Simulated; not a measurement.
# Mo6Si2, PBE with spin-orbit coupling: a self-consistent calculation at fixed positions

Program: an electronic-structure code (development build), plane waves with its own PAW datasets. The cell is strained, with displaced atoms. It was generated, and needn't be a real material.

## Input

Lengths are in Å, energies in eV and positions fractional. Keys for the starting density, mixing and convergence are left out.

```yaml
crystal:
  lattice:
    - [5.038503, 0.019664, 0.012289]
    - [0.019664, 5.00567, 0.010427]
    - [0.012289, 0.010427, 5.017714]
  atoms:
    - { symbol: Mo, position: [0.255825, 0.989754, 0.519362] }
    - { symbol: Mo, position: [0.487915, 0.752075, 0.997299] }
    - { symbol: Mo, position: [0.747914, 0.993376, 0.506387] }
    - { symbol: Mo, position: [0.481666, 0.253039, 0.012597] }
    - { symbol: Mo, position: [0.98952, 0.510129, 0.756689] }
    - { symbol: Mo, position: [0.985025, 0.494829, 0.24208] }
    - { symbol: Si, position: [0.988506, 0.995447, 0.006215] }
    - { symbol: Si, position: [0.502535, 0.493085, 0.505274] }
kpoints:
  mp_grid: { grid: [4, 4, 4], shift: [0.0, 0.0, 0.5] }
magnetization:
  noncollinear: true
  spin_orbit: true
scf:
  occupations: { method: fermi_dirac, width: 0.0119 }
hamiltonian:
  pseudopotentials: { kind: paw_fr }
  xc: pbe
basis:
  ecutwfc: 420
```

## Result

- Free energy: -31016.6790 eV per cell, -3877.0849 eV per atom (its zero depends on the PAW datasets)
- Energy extrapolated to zero smearing: -31016.6767 eV per cell
- Valence electrons: 92
- k-points at the start of the run: 32
- Spin: spinor wavefunctions, with every site's spin moment under 0.01 μB

Electrons near each atom are the smooth valence density's integral over a sphere (radii in Å: Mo 1.40, Si 1.40). The spheres may overlap, only waves up to 11 Å⁻¹ are summed, and the values aren't ionic charges.

| Atom | Electrons |
|---|---|
| Mo 1 | 12.77 |
| Mo 2 | 12.81 |
| Mo 3 | 12.79 |
| Mo 4 | 12.79 |
| Mo 5 | 12.79 |
| Mo 6 | 12.78 |
| Si 7 | 3.55 |
| Si 8 | 3.54 |

Long-wave Fourier components of the smooth valence density, as its integral over the cell times exp(-iG·r), in electrons:

| h k l | d, Å | Re | Im |
|---|---|---|---|
| 1 0 0 | 5.038 | -0.54 | -0.11 |
| 0 0 1 | 5.018 | 1.08 | 1.10 |
| 0 1 0 | 5.005 | -0.06 | 1.50 |
| 1 1 0 | 3.565 | -15.4 | -0.99 |
| 1 0 1 | 3.564 | -12.6 | -1.23 |
| 0 1 1 | 3.551 | -17.5 | 0.57 |
| 1 0 -1 | 3.547 | -14.4 | -2.06 |
| 1 -1 0 | 3.537 | -15.0 | -1.67 |
| 0 1 -1 | 3.536 | -13.8 | -2.18 |
| 1 1 1 | 2.915 | -0.34 | -0.06 |
| 1 1 -1 | 2.897 | -1.14 | -0.06 |
| 1 -1 1 | 2.892 | 0.58 | -0.12 |
| 1 -1 -1 | 2.890 | -0.21 | 0.15 |
| 2 0 0 | 2.519 | 13.3 | 4.75 |

This state isn't known to be the ground state.
